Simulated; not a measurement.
# Se2CrKPBO4, PBE +U: a self-consistent calculation at fixed positions

Program: an electronic-structure code (development build), plane waves with its own PAW datasets. The cell is a stack of two films. It was generated, and needn't be a real material.

## Input

Lengths are in Å, energies in eV and positions fractional. Keys for the starting density, mixing and convergence are left out.

```yaml
crystal:
  lattice:
    - [4.011637, -8.0e-06, 1.7e-05]
    - [-2.005825, 3.579161, 3.2e-05]
    - [4.5e-05, 0.000117, 10.433147]
  atoms:
    - { symbol: Se, position: [0.71402, 0.149568, 0.497769] }
    - { symbol: Se, position: [0.039799, 0.8133, 0.282077] }
    - { symbol: Cr, position: [0.373434, 0.48632, 0.388887] }
    - { symbol: K, position: [0.709545, 0.152142, 0.095142] }
    - { symbol: P, position: [0.388564, 0.483397, 0.770154] }
    - { symbol: B, position: [0.075343, 0.834321, 0.670823] }
    - { symbol: O, position: [0.517492, 0.448288, 0.927361] }
    - { symbol: O, position: [0.701502, 0.586016, 0.659484] }
    - { symbol: O, position: [0.080226, 0.145733, 0.715512] }
    - { symbol: O, position: [0.260237, 0.74823, 0.767043] }
kpoints:
  mp_grid: { grid: [5, 5, 2], shift: [0.0, 0.0, 0.5] }
magnetization:
  spin_polarized: true
scf:
  occupations: { method: gaussian, width: 0.0486 }
hamiltonian:
  pseudopotentials: { kind: paw }
  xc: pbe
  hubbard:
    projectors: all-electron-ortho-atomic
    sites: [{ species: Cr, l: d, u_eff: 2.62 }]
basis:
  ecutwfc: 420
```

## Result

- Free energy: -19034.3322 eV per cell, -1903.4332 eV per atom (its zero depends on the PAW datasets)
- Energy extrapolated to zero smearing: -19034.3322 eV per cell
- Valence electrons: 87
- k-points at the start of the run: 25
- Spin: collinear
- Total spin moment of the cell: about 3.0 μB

Electrons near each atom are the smooth valence density's integral over a sphere (radii in Å: Se 1.40, Cr 1.40, K 1.40, P 1.39, B 1.15, O 0.95). The spheres may overlap, only waves up to 11 Å⁻¹ are summed, and the values aren't ionic charges. The spin moments are the program's own, from other spheres that don't overlap.

| Atom | Electrons | Spin moment, μB |
|---|---|---|
| Se 1 | 15.05 | -0.27 |
| Se 2 | 15.13 | -0.23 |
| Cr 3 | 13.14 | 3.30 |
| K 4 | 7.91 | -0.01 |
| P 5 | 9.85 | 0.00 |
| B 6 | 5.48 | 0.01 |
| O 7 | 5.62 | 0.00 |
| O 8 | 6.10 | -0.01 |
| O 9 | 6.25 | -0.01 |
| O 10 | 6.24 | 0.00 |

Eigenvalues of the Hubbard occupation matrices (spin up; spin down):

- Cr 3 3d: 0.61 0.66 0.98 0.98 0.99; 0.04 0.05 0.05 0.20 0.21

Long-wave Fourier components of the smooth valence density, as its integral over the cell times exp(-iG·r), in electrons:

| h k l | d, Å | Re | Im |
|---|---|---|---|
| 0 0 1 | 10.433 | -21.0 | -2.80 |
| 0 0 2 | 5.217 | -7.69 | 8.47 |
| 0 1 0 | 3.579 | -2.41 | -1.20 |
| 1 -1 0 | 3.500 | 2.64 | -1.76 |
| 1 0 0 | 3.500 | -2.42 | 2.92 |
| 0 0 3 | 3.478 | 6.56 | -9.97 |
| 0 1 1 | 3.385 | 3.48 | -1.69 |
| 0 1 -1 | 3.385 | -4.72 | 6.12 |
| 1 0 1 | 3.318 | -0.14 | -8.37 |
| 1 -1 -1 | 3.318 | 5.48 | -7.91 |
| 1 -1 1 | 3.318 | -3.49 | -2.81 |
| 1 0 -1 | 3.318 | -1.00 | 2.99 |
| 0 1 2 | 2.951 | -5.32 | -34.7 |
| 0 1 -2 | 2.951 | 4.77 | -11.0 |

This state isn't known to be the ground state.
